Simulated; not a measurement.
# ZnBr2SeO2Gd2, r2SCAN +U: a self-consistent calculation at fixed positions

Program: an electronic-structure code (development build), plane waves with its own PAW datasets. The cell is a stack of two films. It was generated, and needn't be a real material.

## Input

Lengths are in Å, energies in eV and positions fractional. Keys for the starting density, mixing and convergence are left out.

```yaml
crystal:
  lattice:
    - [3.950819, -0.075377, -0.028275]
    - [-1.910129, -3.359474, -0.058298]
    - [-0.101832, 0.301236, 14.015685]
  atoms:
    - { symbol: Zn, position: [0.117393, 0.719244, 0.217041] }
    - { symbol: Br, position: [0.776706, 0.006282, 0.120275] }
    - { symbol: Br, position: [0.408439, 0.338809, 0.320398] }
    - { symbol: Se, position: [0.118692, 0.188926, 0.564874] }
    - { symbol: O, position: [0.800189, 0.538651, 0.848225] }
    - { symbol: O, position: [0.461665, 0.864711, 0.737334] }
    - { symbol: Gd, position: [0.825345, 0.548963, 0.695959], spin: 7.0 }
    - { symbol: Gd, position: [0.470202, 0.891914, 0.885072], spin: -7.0 }
kpoints:
  mp_grid: { grid: [5, 5, 2], shift: [0.0, 0.0, 0.0] }
magnetization:
  spin_polarized: true
scf:
  occupations: { method: fermi_dirac }
hamiltonian:
  pseudopotentials: { kind: paw }
  xc: r2scan
  hubbard:
    projectors: all-electron-ortho-atomic
    sites: [{ species: Gd, l: f, u_eff: 3.23 }]
basis:
  ecutwfc: 500
```

## Result

- Free energy: -34229.5165 eV per cell, -4278.6896 eV per atom (its zero depends on the PAW datasets)
- Energy extrapolated to zero smearing: -34229.4762 eV per cell
- Valence electrons: 90
- k-points at the start of the run: 26
- Spin: collinear
- Total spin moment of the cell: about -0.4 μB

Electrons near each atom are the smooth valence density's integral over a sphere (radii in Å: Zn 1.40, Br 1.40, Se 1.40, O 0.95, Gd 1.40). The spheres may overlap, only waves up to 11 Å⁻¹ are summed, and the values aren't ionic charges. The spin moments are the program's own, from other spheres that don't overlap.

| Atom | Electrons | Spin moment, μB |
|---|---|---|
| Zn 1 | 10.98 | -0.02 |
| Br 2 | 6.14 | 0.00 |
| Br 3 | 6.07 | -0.01 |
| Se 4 | 14.97 | -0.03 |
| O 5 | 5.77 | 0.04 |
| O 6 | 5.79 | 0.01 |
| Gd 7 | 15.84 | 6.82 |
| Gd 8 | 15.90 | -6.82 |

Long-wave Fourier components of the smooth valence density, as its integral over the cell times exp(-iG·r), in electrons:

| h k l | d, Å | Re | Im |
|---|---|---|---|
| 0 0 1 | 14.005 | 0.07 | 22.8 |
| 0 0 2 | 7.003 | -21.1 | -6.36 |
| 0 0 3 | 4.668 | -8.86 | 18.7 |
| 0 0 4 | 3.501 | -6.96 | 3.56 |
| 1 0 0 | 3.470 | 3.56 | -0.76 |
| 1 0 -1 | 3.395 | -0.96 | 14.0 |
| 0 1 0 | 3.393 | 0.81 | 10.2 |
| 1 -1 0 | 3.358 | -9.22 | -6.25 |
| 1 0 1 | 3.342 | -26.5 | 0.38 |
| 0 1 -1 | 3.330 | 8.58 | 19.7 |
| 1 -1 1 | 3.273 | -16.6 | -2.51 |
| 0 1 1 | 3.266 | 3.50 | 14.9 |
| 1 -1 -1 | 3.258 | -20.5 | 6.46 |
| 1 0 -2 | 3.151 | 0.37 | 15.9 |

This state isn't known to be the ground state.
